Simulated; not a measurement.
# As4Ti4, LDA: a self-consistent calculation at fixed positions

Program: an electronic-structure code (development build), plane waves with its own PAW datasets. The cell is strained, with displaced atoms. It was generated, and needn't be a real material.

## Input

Lengths are in Å, energies in eV and positions fractional. Keys for the starting density, mixing and convergence are left out.

```yaml
crystal:
  lattice:
    - [1.811396, 3.10904, 0.031319]
    - [-1.943837, 3.185505, -0.01513]
    - [0.156527, 0.031497, 12.377938]
  atoms:
    - { symbol: As, position: [0.993955, 0.978651, 0.99775] }
    - { symbol: As, position: [0.052517, 0.995249, 0.502901] }
    - { symbol: As, position: [0.32391, 0.344786, 0.744107] }
    - { symbol: As, position: [0.644827, 0.692321, 0.257628] }
    - { symbol: Ti, position: [0.336096, 0.3265, 0.130955] }
    - { symbol: Ti, position: [0.627229, 0.701941, 0.636379] }
    - { symbol: Ti, position: [0.327891, 0.305132, 0.376775] }
    - { symbol: Ti, position: [0.685076, 0.669377, 0.877509] }
kpoints:
  mp_grid: { grid: [6, 6, 2], shift: [0.0, 0.5, 0.5] }
magnetization:
  spin_polarized: false
scf:
  occupations: { method: fermi_dirac }
  lower_state_search: "off"
hamiltonian:
  pseudopotentials: { kind: paw }
  xc: lda
basis:
  ecutwfc: 420
```

## Result

- Free energy: -28902.5690 eV per cell, -3612.8211 eV per atom (its zero depends on the PAW datasets)
- Energy extrapolated to zero smearing: -28902.4583 eV per cell
- Valence electrons: 108
- k-points at the start of the run: 36
- Spin: not polarised

Electrons near each atom are the smooth valence density's integral over a sphere (radii in Å: As 1.40, Ti 1.40). The spheres may overlap, only waves up to 11 Å⁻¹ are summed, and the values aren't ionic charges.

| Atom | Electrons |
|---|---|
| As 1 | 14.32 |
| As 2 | 14.31 |
| As 3 | 14.39 |
| As 4 | 14.34 |
| Ti 5 | 10.84 |
| Ti 6 | 11.03 |
| Ti 7 | 10.98 |
| Ti 8 | 10.91 |

Long-wave Fourier components of the smooth valence density, as its integral over the cell times exp(-iG·r), in electrons:

| h k l | d, Å | Re | Im |
|---|---|---|---|
| 0 0 1 | 12.375 | -0.91 | 0.70 |
| 0 0 2 | 6.187 | -1.67 | 0.31 |
| 0 0 3 | 4.125 | 3.70 | 0.46 |
| 0 1 0 | 3.283 | -0.83 | 2.93 |
| 0 1 -1 | 3.188 | 0.29 | 3.26 |
| 1 0 0 | 3.165 | -6.57 | -4.90 |
| 0 1 1 | 3.158 | -3.10 | -0.23 |
| 1 1 0 | 3.145 | -7.57 | -1.70 |
| 0 0 4 | 3.094 | 11.7 | 3.45 |
| 1 0 1 | 3.084 | 1.50 | 6.78 |
| 1 1 1 | 3.053 | 0.59 | 6.45 |
| 1 0 -1 | 3.049 | 2.88 | 4.17 |
| 1 1 -1 | 3.044 | 0.91 | 4.16 |
| 0 1 -2 | 2.923 | 29.8 | 0.63 |

This state isn't known to be the ground state.
